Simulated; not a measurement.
# Er6N2In2, PBE +U: a self-consistent calculation at fixed positions

Program: an electronic-structure code (development build), plane waves with its own PAW datasets. The cell is a known structure type with other elements put in, at an estimated volume. It was generated, and needn't be a real material.

## Input

Lengths are in Å, energies in eV and positions fractional. Keys for the starting density, mixing and convergence are left out.

```yaml
crystal:
  lattice:
    - [4.818324, 0.0, 4.818324]
    - [0.0, 4.818324, 0.0]
    - [4.818324, 0.0, -4.818324]
  atoms:
    - { symbol: Er, position: [0.25, 0.5, 0.25], spin: 3.0 }
    - { symbol: Er, position: [0.75, 0.5, 0.75], spin: 3.0 }
    - { symbol: Er, position: [0.25, 0.5, 0.75], spin: 3.0 }
    - { symbol: Er, position: [0.75, 0.5, 0.25], spin: 3.0 }
    - { symbol: Er, position: [0.0, 0.0, 0.5], spin: 3.0 }
    - { symbol: Er, position: [0.5, 0.0, 0.0], spin: 3.0 }
    - { symbol: "N", position: [0.0, 0.5, 0.5] }
    - { symbol: "N", position: [0.5, 0.5, 0.0] }
    - { symbol: In, position: [0.0, 0.0, 0.0] }
    - { symbol: In, position: [0.5, 0.0, 0.5] }
kpoints:
  mp_grid: { grid: [3, 4, 3], shift: [0.5, 0.0, 0.5] }
magnetization:
  spin_polarized: true
scf:
  occupations: { method: cold, width: 0.0236 }
hamiltonian:
  pseudopotentials: { kind: paw }
  xc: pbe
  hubbard:
    projectors: all-electron-ortho-atomic
    sites: [{ species: Er, l: f, u_eff: 6.31 }]
    double_counting: amf
basis:
  ecutwfc: 420
```

## Result

- Free energy: -84527.4547 eV per cell, -8452.7455 eV per atom (its zero depends on the PAW datasets)
- Energy extrapolated to zero smearing: -84527.4548 eV per cell
- Valence electrons: 168
- k-points at the start of the run: 19 (the crystal's symmetry wasn't imposed)
- Spin: collinear
- Total spin moment of the cell: about 6.5 μB

Electrons near each atom are the smooth valence density's integral over a sphere (radii in Å: Er 1.40, N 1.02, In 1.40). The spheres may overlap, only waves up to 11 Å⁻¹ are summed, and the values aren't ionic charges. The spin moments are the program's own, from other spheres that don't overlap.

| Atom | Electrons | Spin moment, μB |
|---|---|---|
| Er 1 | 19.87 | 1.02 |
| Er 2 | 19.87 | 1.02 |
| Er 3 | 19.87 | 1.02 |
| Er 4 | 19.87 | 1.02 |
| Er 5 | 19.86 | 1.02 |
| Er 6 | 19.86 | 1.02 |
| N 7 | 4.84 | -0.02 |
| N 8 | 4.84 | -0.02 |
| In 9 | 11.52 | -0.01 |
| In 10 | 11.52 | -0.01 |

Long-wave Fourier components of the smooth valence density, as its integral over the cell times exp(-iG·r), in electrons:

| h k l | d, Å | Re | Im |
|---|---|---|---|
| 0 1 0 | 4.818 | -24.3 | 0.00 |
| 1 0 1 | 4.818 | -24.3 | 0.00 |
| 1 0 -1 | 4.818 | -24.3 | 0.00 |
| 0 0 2 | 3.407 | -6.52 | 0.00 |
| 1 1 1 | 3.407 | -6.50 | 0.00 |
| 1 1 -1 | 3.407 | -6.50 | 0.00 |
| 1 -1 1 | 3.407 | -6.50 | 0.00 |
| 1 -1 -1 | 3.407 | -6.51 | 0.00 |
| 2 0 0 | 3.407 | -6.52 | 0.00 |
| 0 1 2 | 2.782 | 89.1 | 0.00 |
| 0 1 -2 | 2.782 | 89.0 | 0.00 |
| 2 1 0 | 2.782 | 89.0 | 0.00 |
| 2 -1 0 | 2.782 | 89.0 | 0.00 |
| 0 2 0 | 2.409 | 90.4 | 0.00 |

This state isn't known to be the ground state. An open f shell has many self-consistent states, and a run often ends in a higher one.
